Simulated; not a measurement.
# NiCl, a composed functional: a self-consistent calculation at fixed positions

Program: an electronic-structure code (development build), plane waves with its own PAW datasets. The cell is a known structure type with other elements put in, at an estimated volume. It was generated, and needn't be a real material.

## Input

Lengths are in Å, energies in eV and positions fractional. Keys for the starting density, mixing and convergence are left out.

```yaml
crystal:
  lattice:
    - [3.27103, 0.0, 0.0]
    - [0.0, 3.27103, 0.0]
    - [0.0, 0.0, 3.27103]
  atoms:
    - { symbol: Ni, position: [0.5, 0.5, 0.5] }
    - { symbol: Cl, position: [0.0, 0.0, 0.0] }
kpoints:
  mp_grid: { grid: [6, 6, 6], shift: [0.0, 0.0, 0.0] }
magnetization:
  spin_polarized: false
scf:
  occupations: { method: gaussian, width: 0.2333 }
  lower_state_search: "off"
hamiltonian:
  pseudopotentials: { kind: paw }
  xc: { exchange: pbe, correlation: pbe }
basis:
  ecutwfc: 420
```

## Result

- Free energy: -6918.2364 eV per cell, -3459.1182 eV per atom (its zero depends on the PAW datasets)
- Energy extrapolated to zero smearing: -6918.1607 eV per cell
- Valence electrons: 25
- k-points at the start of the run: 20
- Spin: not polarised

Electrons near each atom are the smooth valence density's integral over a sphere (radii in Å: Ni 1.38, Cl 1.28). The spheres may overlap, only waves up to 11 Å⁻¹ are summed, and the values aren't ionic charges.

| Atom | Electrons |
|---|---|
| Ni 1 | 16.86 |
| Cl 2 | 6.13 |

Long-wave Fourier components of the smooth valence density, as its integral over the cell times exp(-iG·r), in electrons:

| h k l | d, Å | Re | Im |
|---|---|---|---|
| 0 0 1 | 3.271 | -10.2 | 0.00 |
| 0 1 0 | 3.271 | -10.2 | 0.00 |
| 1 0 0 | 3.271 | -10.2 | 0.00 |
| 0 1 1 | 2.313 | 13.9 | 0.00 |
| 0 1 -1 | 2.313 | 13.9 | 0.00 |
| 1 0 1 | 2.313 | 13.9 | 0.00 |
| 1 0 -1 | 2.313 | 13.9 | 0.00 |
| 1 1 0 | 2.313 | 13.9 | 0.00 |
| 1 -1 0 | 2.313 | 13.9 | 0.00 |
| 1 1 1 | 1.889 | -9.01 | 0.00 |
| 1 1 -1 | 1.889 | -9.01 | 0.00 |
| 1 -1 1 | 1.889 | -9.01 | 0.00 |
| 1 -1 -1 | 1.889 | -9.01 | 0.00 |
| 0 0 2 | 1.635 | 9.31 | 0.00 |

This state isn't known to be the ground state.
